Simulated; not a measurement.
# I6Rb2Pt, PBE: a self-consistent calculation at fixed positions

Program: an electronic-structure code (development build), plane waves with its own PAW datasets. The cell is a known structure type with other elements put in, at an estimated volume. It was generated, and needn't be a real material.

## Input

Lengths are in Å, energies in eV and positions fractional. Keys for the starting density, mixing and convergence are left out.

```yaml
crystal:
  lattice:
    - [0.0, 5.574684, 5.574684]
    - [5.574684, 0.0, 5.574684]
    - [5.574684, 5.574684, 0.0]
  atoms:
    - { symbol: I, position: [0.2392, 0.2392, 0.7608] }
    - { symbol: I, position: [0.7608, 0.7608, 0.2392] }
    - { symbol: I, position: [0.7608, 0.2392, 0.2392] }
    - { symbol: I, position: [0.2392, 0.7608, 0.7608] }
    - { symbol: I, position: [0.2392, 0.7608, 0.2392] }
    - { symbol: I, position: [0.7608, 0.2392, 0.7608] }
    - { symbol: Rb, position: [0.25, 0.25, 0.25] }
    - { symbol: Rb, position: [0.75, 0.75, 0.75] }
    - { symbol: Pt, position: [0.0, 0.0, 0.0] }
kpoints:
  mp_grid: { grid: [3, 3, 3], shift: [0.0, 0.0, 0.0] }
magnetization:
  spin_polarized: false
scf:
  occupations: { method: fermi_dirac, width: 0.0958 }
  lower_state_search: "off"
hamiltonian:
  pseudopotentials: { kind: paw }
  xc: pbe
basis:
  ecutwfc: 420
```

## Result

- Free energy: -64142.0717 eV per cell, -7126.8969 eV per atom (its zero depends on the PAW datasets)
- Energy extrapolated to zero smearing: -64142.0635 eV per cell
- Valence electrons: 138
- k-points at the start of the run: 4
- Spin: not polarised

Electrons near each atom are the smooth valence density's integral over a sphere (radii in Å: I 1.40, Rb 1.40, Pt 1.40). The spheres may overlap, only waves up to 11 Å⁻¹ are summed, and the values aren't ionic charges.

| Atom | Electrons |
|---|---|
| I 1 | 15.10 |
| I 2 | 15.10 |
| I 3 | 15.10 |
| I 4 | 15.10 |
| I 5 | 15.10 |
| I 6 | 15.10 |
| Rb 7 | 7.44 |
| Rb 8 | 7.44 |
| Pt 9 | 17.02 |

Long-wave Fourier components of the smooth valence density, as its integral over the cell times exp(-iG·r), in electrons:

| h k l | d, Å | Re | Im |
|---|---|---|---|
| 0 0 1 | 6.437 | 22.0 | 0.00 |
| 0 1 0 | 6.437 | 22.0 | 0.00 |
| 1 0 0 | 6.437 | 22.0 | 0.00 |
| 1 1 1 | 6.437 | 22.0 | 0.00 |
| 0 1 1 | 5.575 | 30.5 | 0.00 |
| 1 0 1 | 5.575 | 30.5 | 0.00 |
| 1 1 0 | 5.575 | 30.5 | 0.00 |
| 1 2 1 | 3.942 | -0.28 | 0.00 |
| 2 1 1 | 3.942 | -0.28 | 0.00 |
| 0 1 -1 | 3.942 | -0.28 | 0.00 |
| 1 0 -1 | 3.942 | -0.28 | 0.00 |
| 1 1 2 | 3.942 | -0.28 | 0.00 |
| 1 -1 0 | 3.942 | -0.28 | 0.00 |
| 0 1 2 | 3.362 | 10.4 | 0.00 |

This state isn't known to be the ground state.
